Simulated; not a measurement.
# Cu3P2O8, PBE: a self-consistent calculation at fixed positions

Program: an electronic-structure code (development build), plane waves with its own PAW datasets. The cell is strained, with displaced atoms. It was generated, and needn't be a real material.

## Input

Lengths are in Å, energies in eV and positions fractional. Keys for the starting density, mixing and convergence are left out.

```yaml
crystal:
  lattice:
    - [4.759777, -0.079023, -0.055359]
    - [1.816368, 5.236508, 0.114249]
    - [0.219968, 2.176161, 6.050901]
  atoms:
    - { symbol: Cu, position: [0.99476, 0.982251, 0.005869] }
    - { symbol: Cu, position: [0.272069, 0.234623, 0.305434] }
    - { symbol: Cu, position: [0.720283, 0.751801, 0.6691] }
    - { symbol: P, position: [0.311089, 0.386268, 0.735764] }
    - { symbol: P, position: [0.625883, 0.639741, 0.25146] }
    - { symbol: O, position: [0.85556, 0.340474, 0.336188] }
    - { symbol: O, position: [0.13096, 0.696211, 0.664926] }
    - { symbol: O, position: [0.324679, 0.656315, 0.183631] }
    - { symbol: O, position: [0.661269, 0.336808, 0.819539] }
    - { symbol: O, position: [0.221875, 0.191351, 0.004204] }
    - { symbol: O, position: [0.779398, 0.760767, 0.004346] }
    - { symbol: O, position: [0.360808, 0.162915, 0.650005] }
    - { symbol: O, position: [0.59016, 0.851853, 0.372599] }
kpoints:
  mp_grid: { grid: [4, 4, 3], shift: [0.0, 0.5, 0.0] }
magnetization:
  spin_polarized: false
scf:
  occupations: { method: fermi_dirac }
  lower_state_search: "off"
hamiltonian:
  pseudopotentials: { kind: paw }
  xc: pbe
basis:
  ecutwfc: 420
```

## Result

- Free energy: -25921.8173 eV per cell, -1993.9859 eV per atom (its zero depends on the PAW datasets)
- Energy extrapolated to zero smearing: -25921.7009 eV per cell
- Valence electrons: 115
- k-points at the start of the run: 24
- Spin: not polarised

Electrons near each atom are the smooth valence density's integral over a sphere (radii in Å: Cu 1.40, P 1.39, O 0.95). The spheres may overlap, only waves up to 11 Å⁻¹ are summed, and the values aren't ionic charges.

| Atom | Electrons |
|---|---|
| Cu 1 | 19.21 |
| Cu 2 | 18.58 |
| Cu 3 | 18.82 |
| P 4 | 8.35 |
| P 5 | 8.82 |
| O 6 | 5.80 |
| O 7 | 5.81 |
| O 8 | 5.94 |
| O 9 | 5.71 |
| O 10 | 5.71 |
| O 11 | 5.74 |
| O 12 | 5.90 |
| O 13 | 5.86 |

Long-wave Fourier components of the smooth valence density, as its integral over the cell times exp(-iG·r), in electrons:

| h k l | d, Å | Re | Im |
|---|---|---|---|
| 0 0 1 | 5.995 | 5.58 | -1.61 |
| 0 1 0 | 4.909 | 12.0 | 2.71 |
| 0 1 1 | 4.731 | -4.57 | -1.98 |
| 1 0 0 | 4.500 | 3.80 | -1.28 |
| 1 1 0 | 4.037 | -21.9 | -2.07 |
| 1 0 -1 | 3.791 | 39.9 | -1.28 |
| 1 1 1 | 3.723 | 16.9 | 3.41 |
| 1 0 1 | 3.433 | -2.07 | -1.39 |
| 0 1 -1 | 3.262 | 31.4 | 0.32 |
| 0 1 2 | 3.108 | 49.1 | 5.51 |
| 1 1 -1 | 3.068 | 34.1 | 2.56 |
| 0 0 2 | 2.998 | -9.98 | -4.50 |
| 1 -1 -1 | 2.936 | 3.76 | -2.91 |
| 1 -1 0 | 2.882 | 41.5 | -3.44 |

This state isn't known to be the ground state.
